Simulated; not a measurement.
# TlHgN3O6, r2SCAN: a self-consistent calculation at fixed positions

Program: an electronic-structure code (development build), plane waves with its own PAW datasets. The cell is strained, with displaced atoms. It was generated, and needn't be a real material.

## Input

Lengths are in Å, energies in eV and positions fractional. Keys for the starting density, mixing and convergence are left out.

```yaml
crystal:
  lattice:
    - [5.401776, -0.079998, -0.034359]
    - [-0.079998, 5.384493, -0.014932]
    - [-0.034359, -0.014932, 5.313156]
  atoms:
    - { symbol: Tl, position: [0.017134, 0.966548, 0.009256] }
    - { symbol: Hg, position: [0.477364, 0.51015, 0.500176] }
    - { symbol: "N", position: [0.998226, 0.485917, 0.50031] }
    - { symbol: "N", position: [0.499945, 0.016568, 0.494691] }
    - { symbol: "N", position: [0.498514, 0.508814, 0.012663] }
    - { symbol: O, position: [0.010343, 0.227081, 0.497865] }
    - { symbol: O, position: [0.004138, 0.783268, 0.48573] }
    - { symbol: O, position: [0.521611, 0.013182, 0.252913] }
    - { symbol: O, position: [0.520139, 0.011569, 0.750469] }
    - { symbol: O, position: [0.238718, 0.501872, 0.987131] }
    - { symbol: O, position: [0.759797, 0.505639, 0.011464] }
kpoints:
  mp_grid: { grid: [4, 4, 4], shift: [0.0, 0.5, 0.0] }
magnetization:
  spin_polarized: false
scf:
  occupations: { method: fermi_dirac }
  lower_state_search: "off"
hamiltonian:
  pseudopotentials: { kind: paw }
  xc: r2scan
basis:
  ecutwfc: 500
```

## Result

- Free energy: -29825.5967 eV per cell, -2711.4179 eV per atom (its zero depends on the PAW datasets)
- Energy extrapolated to zero smearing: -29825.3983 eV per cell
- Valence electrons: 84
- k-points at the start of the run: 32
- Spin: not polarised

Electrons near each atom are the smooth valence density's integral over a sphere (radii in Å: Tl 1.40, Hg 1.40, N 1.02, O 0.95). The spheres may overlap, only waves up to 11 Å⁻¹ are summed, and the values aren't ionic charges.

| Atom | Electrons |
|---|---|
| Tl 1 | 11.10 |
| Hg 2 | 18.49 |
| N 3 | 4.79 |
| N 4 | 5.42 |
| N 5 | 5.04 |
| O 6 | 5.57 |
| O 7 | 5.39 |
| O 8 | 5.74 |
| O 9 | 5.61 |
| O 10 | 5.56 |
| O 11 | 5.54 |

Long-wave Fourier components of the smooth valence density, as its integral over the cell times exp(-iG·r), in electrons:

| h k l | d, Å | Re | Im |
|---|---|---|---|
| 1 0 0 | 5.400 | -9.81 | -2.59 |
| 0 1 0 | 5.383 | -9.32 | 2.06 |
| 0 0 1 | 5.313 | -11.1 | -1.53 |
| 1 -1 0 | 3.870 | 10.7 | 0.84 |
| 1 0 -1 | 3.812 | 9.55 | 2.11 |
| 0 1 -1 | 3.792 | 7.46 | 2.42 |
| 0 1 1 | 3.770 | 8.30 | 1.52 |
| 1 0 1 | 3.763 | 10.9 | 1.04 |
| 1 1 0 | 3.757 | 10.7 | 3.72 |
| 1 -1 -1 | 3.136 | 2.64 | -3.71 |
| 1 -1 1 | 3.121 | 0.35 | -5.17 |
| 1 1 -1 | 3.087 | 1.91 | 0.41 |
| 1 1 1 | 3.049 | 1.43 | -1.07 |
| 2 0 0 | 2.700 | 32.8 | -0.76 |

This state isn't known to be the ground state.
